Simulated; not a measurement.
# Rh12B4, PBE: a self-consistent calculation at fixed positions

Program: an electronic-structure code (development build), plane waves with its own PAW datasets. The cell is a known structure type with other elements put in, then strained and with its atoms displaced. It was generated, and needn't be a real material.

## Input

Lengths are in Å, energies in eV and positions fractional. Keys for the starting density, mixing and convergence are left out.

```yaml
crystal:
  lattice:
    - [5.498789, -0.03766, -0.184833]
    - [-0.05214, 7.249723, -0.108646]
    - [-0.163896, -0.069584, 4.81463]
  atoms:
    - { symbol: Rh, position: [0.041768, 0.249255, 0.806709] }
    - { symbol: Rh, position: [0.479373, 0.730945, 0.395109] }
    - { symbol: Rh, position: [0.582343, 0.277907, 0.643044] }
    - { symbol: Rh, position: [0.004606, 0.765736, 0.146286] }
    - { symbol: B, position: [0.825802, 0.222212, 0.419535] }
    - { symbol: B, position: [0.561059, 0.749463, 0.863889] }
    - { symbol: B, position: [0.377426, 0.251206, 0.089688] }
    - { symbol: B, position: [0.131478, 0.758878, 0.634986] }
    - { symbol: Rh, position: [0.154162, 0.078296, 0.325154] }
    - { symbol: Rh, position: [0.316483, 0.942658, 0.847077] }
    - { symbol: Rh, position: [0.709983, 0.456573, 0.147459] }
    - { symbol: Rh, position: [0.836315, 0.559757, 0.727831] }
    - { symbol: Rh, position: [0.84163, 0.912456, 0.711534] }
    - { symbol: Rh, position: [0.683545, 0.108284, 0.112094] }
    - { symbol: Rh, position: [0.327487, 0.558538, 0.886615] }
    - { symbol: Rh, position: [0.193439, 0.412621, 0.323121] }
kpoints:
  mp_grid: { grid: [4, 3, 4], shift: [0.5, 0.0, 0.0] }
magnetization:
  spin_polarized: false
scf:
  occupations: { method: fermi_dirac }
  lower_state_search: "off"
hamiltonian:
  pseudopotentials: { kind: paw }
  xc: pbe
basis:
  ecutwfc: 420
```

## Result

- Free energy: -77455.6224 eV per cell, -4840.9764 eV per atom (its zero depends on the PAW datasets)
- Energy extrapolated to zero smearing: -77455.3117 eV per cell
- Valence electrons: 216
- k-points at the start of the run: 24
- Spin: not polarised

Electrons near each atom are the smooth valence density's integral over a sphere (radii in Å: Rh 1.40, B 1.15). The spheres may overlap, only waves up to 11 Å⁻¹ are summed, and the values aren't ionic charges.

| Atom | Electrons |
|---|---|
| Rh 1 | 16.62 |
| Rh 2 | 16.27 |
| Rh 3 | 16.73 |
| Rh 4 | 16.42 |
| B 5 | 3.98 |
| B 6 | 3.50 |
| B 7 | 3.39 |
| B 8 | 3.38 |
| Rh 9 | 16.60 |
| Rh 10 | 16.89 |
| Rh 11 | 16.68 |
| Rh 12 | 16.79 |
| Rh 13 | 16.74 |
| Rh 14 | 16.97 |
| Rh 15 | 16.85 |
| Rh 16 | 16.63 |

Long-wave Fourier components of the smooth valence density, as its integral over the cell times exp(-iG·r), in electrons:

| h k l | d, Å | Re | Im |
|---|---|---|---|
| 0 1 0 | 7.247 | -5.99 | -4.45 |
| 1 0 0 | 5.489 | 6.85 | 1.00 |
| 0 0 1 | 4.805 | 13.3 | 8.21 |
| 1 -1 0 | 4.409 | 3.31 | -3.44 |
| 1 1 0 | 4.343 | 11.8 | -5.14 |
| 0 1 -1 | 4.061 | 2.07 | 0.31 |
| 0 1 1 | 3.950 | -2.51 | 4.58 |
| 1 0 -1 | 3.743 | 13.2 | 0.83 |
| 0 2 0 | 3.623 | 3.51 | 0.71 |
| 1 0 1 | 3.499 | -4.99 | 2.76 |
| 1 1 -1 | 3.344 | 4.03 | 10.8 |
| 1 -1 -1 | 3.309 | -13.2 | -3.81 |
| 1 -1 1 | 3.191 | -11.1 | -9.35 |
| 1 1 1 | 3.113 | 8.20 | 5.02 |

This state isn't known to be the ground state.
